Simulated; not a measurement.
# Nb6Ca8, PBE: a self-consistent calculation at fixed positions

Program: an electronic-structure code (development build), plane waves with its own PAW datasets. The cell is a known structure type with other elements put in, at an estimated volume. It was generated, and needn't be a real material.

## Input

Lengths are in Å, energies in eV and positions fractional. Keys for the starting density, mixing and convergence are left out.

```yaml
crystal:
  lattice:
    - [-4.469206, 4.469206, 4.469206]
    - [4.469206, -4.469206, 4.469206]
    - [4.469206, 4.469206, -4.469206]
  atoms:
    - { symbol: Nb, position: [0.25, 0.625, 0.375] }
    - { symbol: Nb, position: [0.375, 0.25, 0.625] }
    - { symbol: Nb, position: [0.75, 0.875, 0.125] }
    - { symbol: Nb, position: [0.125, 0.75, 0.875] }
    - { symbol: Nb, position: [0.625, 0.375, 0.25] }
    - { symbol: Nb, position: [0.875, 0.125, 0.75] }
    - { symbol: Ca, position: [0.146, 0.146, 0.146] }
    - { symbol: Ca, position: [0.854, 0.5, 0.0] }
    - { symbol: Ca, position: [0.5, 0.0, 0.354] }
    - { symbol: Ca, position: [0.0, 0.854, 0.5] }
    - { symbol: Ca, position: [0.354, 0.5, 0.0] }
    - { symbol: Ca, position: [0.646, 0.646, 0.646] }
    - { symbol: Ca, position: [0.0, 0.354, 0.5] }
    - { symbol: Ca, position: [0.5, 0.0, 0.854] }
kpoints:
  mp_grid: { grid: [3, 3, 3], shift: [0.5, 0.5, 0.5] }
magnetization:
  spin_polarized: false
scf:
  occupations: { method: fermi_dirac }
  lower_state_search: "off"
hamiltonian:
  pseudopotentials: { kind: paw }
  xc: pbe
basis:
  ecutwfc: 420
```

## Result

- Free energy: -41829.7177 eV per cell, -2987.8370 eV per atom (its zero depends on the PAW datasets)
- Energy extrapolated to zero smearing: -41829.2341 eV per cell
- Valence electrons: 158
- k-points at the start of the run: 4
- Spin: not polarised

Electrons near each atom are the smooth valence density's integral over a sphere (radii in Å: Nb 1.40, Ca 1.40). The spheres may overlap, only waves up to 11 Å⁻¹ are summed, and the values aren't ionic charges.

| Atom | Electrons |
|---|---|
| Nb 1 | 11.17 |
| Nb 2 | 11.17 |
| Nb 3 | 11.17 |
| Nb 4 | 11.17 |
| Nb 5 | 11.17 |
| Nb 6 | 11.17 |
| Ca 7 | 8.66 |
| Ca 8 | 8.66 |
| Ca 9 | 8.66 |
| Ca 10 | 8.66 |
| Ca 11 | 8.66 |
| Ca 12 | 8.66 |
| Ca 13 | 8.66 |
| Ca 14 | 8.66 |

Long-wave Fourier components of the smooth valence density, as its integral over the cell times exp(-iG·r), in electrons:

| h k l | d, Å | Re | Im |
|---|---|---|---|
| 0 2 -1 | 3.649 | 0.15 | 10.5 |
| 1 1 0 | 3.649 | -0.15 | 10.5 |
| 1 1 -2 | 3.649 | 0.15 | -10.5 |
| 2 0 -1 | 3.649 | -0.15 | -10.5 |
| 0 1 1 | 3.649 | -0.15 | 10.5 |
| 0 1 -2 | 3.649 | -0.15 | 10.5 |
| 1 0 1 | 3.649 | -0.15 | 10.5 |
| 1 0 -2 | 3.649 | 0.15 | -10.5 |
| 1 -2 0 | 3.649 | -0.15 | 10.5 |
| 1 -2 1 | 3.649 | 0.15 | -10.5 |
| 2 -1 0 | 3.649 | 0.15 | 10.5 |
| 2 -1 -1 | 3.649 | 0.15 | 10.5 |
| 0 0 2 | 3.160 | 3.25 | 0.00 |
| 0 2 0 | 3.160 | 3.25 | 0.00 |

This state isn't known to be the ground state.
